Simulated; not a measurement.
# Mo4B4Co4, a composed functional: a self-consistent calculation at fixed positions

Program: an electronic-structure code (development build), plane waves with its own PAW datasets. The cell is strained, with displaced atoms. It was generated, and needn't be a real material.

## Input

Lengths are in Å, energies in eV and positions fractional. Keys for the starting density, mixing and convergence are left out.

```yaml
crystal:
  lattice:
    - [5.756983, -0.019444, -0.000477]
    - [-0.010946, 3.287037, -0.006993]
    - [-0.000552, -0.014353, 6.649481]
  atoms:
    - { symbol: Mo, position: [0.02458, 0.228512, 0.163393] }
    - { symbol: Mo, position: [0.47457, 0.766241, 0.673796] }
    - { symbol: Mo, position: [0.519886, 0.235778, 0.328618] }
    - { symbol: Mo, position: [0.966288, 0.780155, 0.818316] }
    - { symbol: B, position: [0.243955, 0.267906, 0.867163] }
    - { symbol: B, position: [0.22784, 0.746375, 0.35517] }
    - { symbol: B, position: [0.766245, 0.230163, 0.633273] }
    - { symbol: B, position: [0.722329, 0.756265, 0.138292] }
    - { symbol: Co, position: [0.132933, 0.281905, 0.561134] }
    - { symbol: Co, position: [0.330991, 0.75344, 0.054726] }
    - { symbol: Co, position: [0.660454, 0.253254, 0.936448] }
    - { symbol: Co, position: [0.844292, 0.712379, 0.452536] }
kpoints:
  mp_grid: { grid: [3, 6, 3], shift: [0.0, 0.0, 0.5] }
magnetization:
  spin_polarized: false
scf:
  occupations: { method: cold, width: 0.0567 }
  lower_state_search: "off"
hamiltonian:
  pseudopotentials: { kind: paw }
  xc:
    exchange: { pbe: { weight: 1.0, kappa: 0.896, mu: 0.2593 } }
    correlation: pbesol
basis:
  ecutwfc: 420
```

## Result

- Free energy: -41191.5263 eV per cell, -3432.6272 eV per atom (its zero depends on the PAW datasets)
- Energy extrapolated to zero smearing: -41191.5271 eV per cell
- Valence electrons: 136
- k-points at the start of the run: 28
- Spin: not polarised

Electrons near each atom are the smooth valence density's integral over a sphere (radii in Å: Mo 1.40, B 1.15, Co 1.39). The spheres may overlap, only waves up to 11 Å⁻¹ are summed, and the values aren't ionic charges.

| Atom | Electrons |
|---|---|
| Mo 1 | 12.93 |
| Mo 2 | 12.86 |
| Mo 3 | 12.86 |
| Mo 4 | 13.06 |
| B 5 | 3.12 |
| B 6 | 3.06 |
| B 7 | 3.22 |
| B 8 | 3.03 |
| Co 9 | 17.47 |
| Co 10 | 17.48 |
| Co 11 | 17.43 |
| Co 12 | 17.52 |

Long-wave Fourier components of the smooth valence density, as the integral over the cell of the density times exp(-iG·r), in electrons:

| h k l | d, Å | Re | Im |
|---|---|---|---|
| 0 0 1 | 6.649 | -0.25 | 2.68 |
| 1 0 0 | 5.757 | 3.35 | 1.18 |
| 1 0 -1 | 4.353 | -9.85 | -3.49 |
| 1 0 1 | 4.352 | -14.5 | -0.81 |
| 0 0 2 | 3.325 | 20.0 | -1.69 |
| 0 1 0 | 3.287 | -1.29 | -0.19 |
| 0 1 -1 | 2.952 | 10.5 | -0.91 |
| 0 1 1 | 2.942 | 0.39 | -0.40 |
| 1 0 -2 | 2.879 | 27.8 | 4.28 |
| 1 0 2 | 2.879 | -22.7 | -3.00 |
| 2 0 0 | 2.878 | 4.97 | -0.88 |
| 1 -1 0 | 2.863 | -4.06 | 0.66 |
| 1 1 0 | 2.846 | -0.58 | -1.67 |
| 2 0 -1 | 2.642 | -12.3 | -1.31 |

This state isn't known to be the ground state. Spin polarisation was switched off, and a magnetic state may lie much lower.
